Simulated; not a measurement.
# Os4As8, PBE: a self-consistent calculation at fixed positions

Program: an electronic-structure code (development build), plane waves with its own PAW datasets. The cell is a slab in vacuum. It was generated, and needn't be a real material.

## Input

Lengths are in Å, energies in eV and positions fractional. Keys for the starting density, mixing and convergence are left out.

```yaml
crystal:
  lattice:
    - [6.900947, 0.0, 0.0]
    - [0.02845, 5.307558, 0.0]
    - [0.0, 0.0, 22.52488649]
  atoms:
    - { symbol: Os, position: [0.840116, 0.002607, 0.47551689] }
    - { symbol: Os, position: [0.622922, 0.000716, 0.60235105] }
    - { symbol: Os, position: [0.327019, 0.498446, 0.48594185] }
    - { symbol: Os, position: [0.140637, 0.515883, 0.60220154] }
    - { symbol: As, position: [0.325457, 0.157636, 0.40118357] }
    - { symbol: As, position: [0.127914, 0.163977, 0.51848524] }
    - { symbol: As, position: [0.552716, 0.823926, 0.43005459] }
    - { symbol: As, position: [0.363132, 0.822585, 0.54926132] }
    - { symbol: As, position: [0.068137, 0.683208, 0.42884809] }
    - { symbol: As, position: [0.856548, 0.684221, 0.55587289] }
    - { symbol: As, position: [0.855172, 0.324014, 0.39764895] }
    - { symbol: As, position: [0.641164, 0.346363, 0.52362329] }
kpoints:
  mp_grid: { grid: [3, 4, 1], shift: [0.0, 0.0, 0.0] }
magnetization:
  spin_polarized: false
scf:
  occupations: { method: fermi_dirac }
hamiltonian:
  pseudopotentials: { kind: paw }
  xc: pbe
basis:
  ecutwfc: 420
efield:
  axis: 3
  dipole_correction: true
```

## Result

- Free energy: -84377.6372 eV per cell, -7031.4698 eV per atom (its zero depends on the PAW datasets)
- Energy extrapolated to zero smearing: -84377.4544 eV per cell
- Valence electrons: 184
- k-points at the start of the run: 7
- Spin: not polarised

Electrons near each atom are the smooth valence density's integral over a sphere (radii in Å: Os 1.40, As 1.40). The spheres may overlap, only waves up to 11 Å⁻¹ are summed, and the values aren't ionic charges.

| Atom | Electrons |
|---|---|
| Os 1 | 15.12 |
| Os 2 | 14.67 |
| Os 3 | 15.25 |
| Os 4 | 14.65 |
| As 5 | 13.85 |
| As 6 | 14.38 |
| As 7 | 14.09 |
| As 8 | 14.58 |
| As 9 | 14.14 |
| As 10 | 14.34 |
| As 11 | 13.89 |
| As 12 | 14.26 |

Long-wave Fourier components of the smooth valence density, as the integral over the cell of the density times exp(-iG·r), in electrons:

| h k l | d, Å | Re | Im |
|---|---|---|---|
| 0 0 1 | 22.525 | -165 | -1.65 |
| 0 0 2 | 11.262 | 116 | 2.71 |
| 0 0 3 | 7.508 | -55.5 | -2.37 |
| 1 0 0 | 6.901 | 1.91 | -3.16 |
| 1 0 1 | 6.598 | -2.27 | 0.43 |
| 1 0 -1 | 6.598 | -0.77 | 5.53 |
| 1 0 2 | 5.884 | 1.94 | 1.55 |
| 1 0 -2 | 5.884 | -0.90 | -6.58 |
| 0 0 4 | 5.631 | 3.47 | -0.13 |
| 0 1 0 | 5.308 | 1.71 | 3.73 |
| 0 1 1 | 5.166 | -10.2 | -6.37 |
| 0 1 -1 | 5.166 | 7.28 | -2.45 |
| 1 0 3 | 5.081 | -1.20 | -2.13 |
| 1 0 -3 | 5.081 | 2.48 | 6.07 |

This state isn't known to be the ground state.
